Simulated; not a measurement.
# Y3Ag3Ge3, PBE: a self-consistent calculation at fixed positions

Program: an electronic-structure code (development build), plane waves with its own PAW datasets. The cell is a known structure type with other elements put in, at an estimated volume. It was generated, and needn't be a real material.

## Input

Lengths are in Å, energies in eV and positions fractional. Keys for the starting density, mixing and convergence are left out.

```yaml
crystal:
  lattice:
    - [7.102661, 0.0, 0.0]
    - [-3.55133, 6.151085, 0.0]
    - [0.0, 0.0, 4.196125]
  atoms:
    - { symbol: "Y", position: [0.5828, 0.0, 0.0] }
    - { symbol: "Y", position: [0.4172, 0.4172, 0.0] }
    - { symbol: "Y", position: [0.0, 0.5828, 0.0] }
    - { symbol: Ag, position: [0.3333, 0.6667, 0.5] }
    - { symbol: Ag, position: [0.6667, 0.3333, 0.5] }
    - { symbol: Ag, position: [0.0, 0.0, 0.0] }
    - { symbol: Ge, position: [0.2459, 0.0, 0.5] }
    - { symbol: Ge, position: [0.7541, 0.7541, 0.5] }
    - { symbol: Ge, position: [0.0, 0.2459, 0.5] }
kpoints:
  mp_grid: { grid: [3, 3, 4], shift: [0.0, 0.0, 0.5] }
magnetization:
  spin_polarized: false
scf:
  occupations: { method: cold, width: 0.0254 }
  lower_state_search: "off"
hamiltonian:
  pseudopotentials: { kind: paw }
  xc: pbe
basis:
  ecutwfc: 420
```

## Result

- Free energy: -47206.2449 eV per cell, -5245.1383 eV per atom (its zero depends on the PAW datasets)
- Energy extrapolated to zero smearing: -47206.2442 eV per cell
- Valence electrons: 132
- k-points at the start of the run: 8
- Spin: not polarised

Electrons near each atom are the smooth valence density's integral over a sphere (radii in Å: Y 1.40, Ag 1.40, Ge 1.40). The spheres may overlap, only waves up to 11 Å⁻¹ are summed, and the values aren't ionic charges.

| Atom | Electrons |
|---|---|
| Y 1 | 8.88 |
| Y 2 | 8.88 |
| Y 3 | 8.88 |
| Ag 4 | 18.32 |
| Ag 5 | 18.32 |
| Ag 6 | 18.28 |
| Ge 7 | 12.93 |
| Ge 8 | 12.93 |
| Ge 9 | 12.93 |

Long-wave Fourier components of the smooth valence density, as its integral over the cell times exp(-iG·r), in electrons:

| h k l | d, Å | Re | Im |
|---|---|---|---|
| 1 0 0 | 6.151 | 6.68 | 0.00 |
| 0 1 0 | 6.151 | 6.68 | 0.00 |
| 1 -1 0 | 6.151 | 6.66 | 0.00 |
| 0 0 1 | 4.196 | -27.7 | 0.00 |
| 1 1 0 | 3.551 | 24.5 | -9.09 |
| 2 -1 0 | 3.551 | 24.5 | 9.09 |
| 1 -2 0 | 3.551 | 24.5 | -9.09 |
| 0 1 1 | 3.466 | 12.2 | 0.00 |
| 0 1 -1 | 3.466 | 12.2 | 0.00 |
| 1 0 1 | 3.466 | 12.2 | 0.00 |
| 1 0 -1 | 3.466 | 12.2 | 0.00 |
| 1 -1 1 | 3.466 | 12.3 | 0.00 |
| 1 -1 -1 | 3.466 | 12.3 | 0.00 |
| 2 0 0 | 3.075 | 0.86 | 0.00 |

This state isn't known to be the ground state.
